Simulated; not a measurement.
# Sc2Ni2O2C2, LDA: a self-consistent calculation at fixed positions

Program: an electronic-structure code (development build), plane waves with its own PAW datasets. The cell is a known structure type with other elements put in, at an estimated volume. It was generated, and needn't be a real material.

## Input

Lengths are in Å, energies in eV and positions fractional. Keys for the starting density, mixing and convergence are left out.

```yaml
crystal:
  lattice:
    - [1.569407, 2.718287, 0.0]
    - [-1.569407, 2.718287, 0.0]
    - [0.0, -1.812191, 9.665793]
  atoms:
    - { symbol: Sc, position: [0.0, 0.0, 0.0] }
    - { symbol: Sc, position: [0.5, 0.5, 0.5] }
    - { symbol: Ni, position: [0.73919, 0.73919, 0.21757], spin: 2, spin_axis: [-0.83699, -0.33866, 0.42984] }
    - { symbol: Ni, position: [0.26081, 0.26081, 0.78243], spin: 2, spin_axis: [0.11993, 0.14097, 0.98272] }
    - { symbol: O, position: [0.19972, 0.19972, 0.59916] }
    - { symbol: O, position: [0.80028, 0.80028, 0.40084] }
    - { symbol: C, position: [0.61816, 0.61816, 0.85448] }
    - { symbol: C, position: [0.38184, 0.38184, 0.14552] }
kpoints:
  mp_grid: { grid: [7, 7, 2], shift: [0.5, 0.5, 0.5] }
magnetization:
  noncollinear: true
  spin_orbit: false
scf:
  occupations: { method: fermi_dirac }
hamiltonian:
  pseudopotentials: { kind: paw }
  xc: lda
basis:
  ecutwfc: 420
```

## Result

- Free energy: -17325.9699 eV per cell, -2165.7462 eV per atom (its zero depends on the PAW datasets)
- Energy extrapolated to zero smearing: -17325.9076 eV per cell
- Valence electrons: 78
- k-points at the start of the run: 28
- Spin: spinor wavefunctions, with every site's spin moment under 0.01 μB

Electrons near each atom are the smooth valence density's integral over a sphere (radii in Å: Sc 1.40, Ni 1.38, O 0.95, C 1.06). The spheres may overlap, only waves up to 11 Å⁻¹ are summed, and the values aren't ionic charges.

| Atom | Electrons |
|---|---|
| Sc 1 | 10.16 |
| Sc 2 | 10.49 |
| Ni 3 | 18.72 |
| Ni 4 | 18.72 |
| O 5 | 5.82 |
| O 6 | 5.82 |
| C 7 | 3.82 |
| C 8 | 3.82 |

Long-wave Fourier components of the smooth valence density, as its integral over the cell times exp(-iG·r), in electrons:

| h k l | d, Å | Re | Im |
|---|---|---|---|
| 0 0 1 | 9.666 | 2.25 | 0.00 |
| 0 0 2 | 4.833 | -10.2 | 0.00 |
| 0 0 3 | 3.222 | -18.0 | 0.00 |
| 1 0 0 | 2.706 | -2.15 | 0.00 |
| 0 1 0 | 2.706 | -2.15 | 0.00 |
| 1 1 -1 | 2.706 | -2.15 | 0.00 |
| 1 0 -1 | 2.672 | -20.1 | 0.00 |
| 0 1 -1 | 2.672 | -20.1 | 0.00 |
| 1 1 0 | 2.672 | -20.1 | 0.00 |
| 0 1 1 | 2.545 | 33.3 | 0.00 |
| 1 0 1 | 2.545 | 33.3 | 0.00 |
| 1 1 -2 | 2.545 | 33.3 | 0.00 |
| 1 0 -2 | 2.461 | 2.58 | 0.00 |
| 0 1 -2 | 2.461 | 2.58 | 0.00 |

This state isn't known to be the ground state.
